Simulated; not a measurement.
# Sb6Zn8Ca2, r2SCAN: a self-consistent calculation at fixed positions

Program: an electronic-structure code (development build), plane waves with its own PAW datasets. The cell is a known structure type with other elements put in, at an estimated volume. It was generated, and needn't be a real material.

## Input

Lengths are in Å, energies in eV and positions fractional. Keys for the starting density, mixing and convergence are left out.

```yaml
crystal:
  lattice:
    - [4.428229, 0.0, 0.0]
    - [2.21411, 3.834962, 0.0]
    - [0.0, 0.0, 23.375619]
  atoms:
    - { symbol: Sb, position: [0.66666, 0.66667, 0.75] }
    - { symbol: Sb, position: [0.33333, 0.33333, 0.25] }
    - { symbol: Sb, position: [0.66666, 0.66667, 0.0858] }
    - { symbol: Sb, position: [0.33333, 0.33333, 0.5858] }
    - { symbol: Sb, position: [0.66666, 0.66667, 0.4142] }
    - { symbol: Sb, position: [0.33333, 0.33334, 0.9142] }
    - { symbol: Zn, position: [0.66666, 0.66667, 0.61404] }
    - { symbol: Zn, position: [0.33333, 0.33333, 0.11404] }
    - { symbol: Zn, position: [0.66666, 0.66667, 0.88596] }
    - { symbol: Zn, position: [0.33333, 0.33334, 0.38596] }
    - { symbol: Zn, position: [0.66666, 0.66667, 0.19542] }
    - { symbol: Zn, position: [0.33333, 0.33333, 0.69542] }
    - { symbol: Zn, position: [0.66666, 0.66667, 0.30458] }
    - { symbol: Zn, position: [0.33333, 0.33334, 0.80458] }
    - { symbol: Ca, position: [0.0, 0.0, 0.0] }
    - { symbol: Ca, position: [0.0, 0.0, 0.5] }
kpoints:
  mp_grid: { grid: [5, 5, 1], shift: [0.0, 0.0, 0.0] }
magnetization:
  spin_polarized: false
scf:
  occupations: { method: gaussian, width: 0.0396 }
  lower_state_search: "off"
hamiltonian:
  pseudopotentials: { kind: paw }
  xc: r2scan
basis:
  ecutwfc: 500
```

## Result

- Free energy: -69246.9101 eV per cell, -4327.9319 eV per atom (its zero depends on the PAW datasets)
- Energy extrapolated to zero smearing: -69246.9038 eV per cell
- Valence electrons: 206
- k-points at the start of the run: 5
- Spin: not polarised

Electrons near each atom are the smooth valence density's integral over a sphere (radii in Å: Sb 1.40, Zn 1.40, Ca 1.40). The spheres may overlap, only waves up to 11 Å⁻¹ are summed, and the values aren't ionic charges.

| Atom | Electrons |
|---|---|
| Sb 1 | 13.13 |
| Sb 2 | 13.13 |
| Sb 3 | 13.32 |
| Sb 4 | 13.32 |
| Sb 5 | 13.32 |
| Sb 6 | 13.32 |
| Zn 7 | 11.22 |
| Zn 8 | 11.22 |
| Zn 9 | 11.22 |
| Zn 10 | 11.22 |
| Zn 11 | 11.21 |
| Zn 12 | 11.21 |
| Zn 13 | 11.21 |
| Zn 14 | 11.21 |
| Ca 15 | 8.38 |
| Ca 16 | 8.38 |

Long-wave Fourier components of the smooth valence density, as its integral over the cell times exp(-iG·r), in electrons:

| h k l | d, Å | Re | Im |
|---|---|---|---|
| 0 0 2 | 11.688 | -12.3 | 0.00 |
| 0 0 4 | 5.844 | -19.2 | 0.00 |
| 0 0 6 | 3.896 | -48.4 | 0.00 |
| 1 0 0 | 3.835 | -56.5 | 0.00 |
| 1 1 0 | 3.835 | -56.5 | 0.00 |
| 0 1 0 | 3.835 | -56.5 | 0.00 |
| 1 0 1 | 3.784 | 9.81 | 0.00 |
| 1 0 -1 | 3.784 | -9.81 | 0.00 |
| 1 1 1 | 3.784 | -9.81 | 0.00 |
| 1 1 -1 | 3.784 | 9.81 | 0.00 |
| 0 1 1 | 3.784 | 9.81 | 0.00 |
| 0 1 -1 | 3.784 | -9.81 | 0.00 |
| 1 0 2 | 3.644 | 25.1 | 0.00 |
| 1 0 -2 | 3.644 | 25.1 | 0.00 |

This state isn't known to be the ground state.
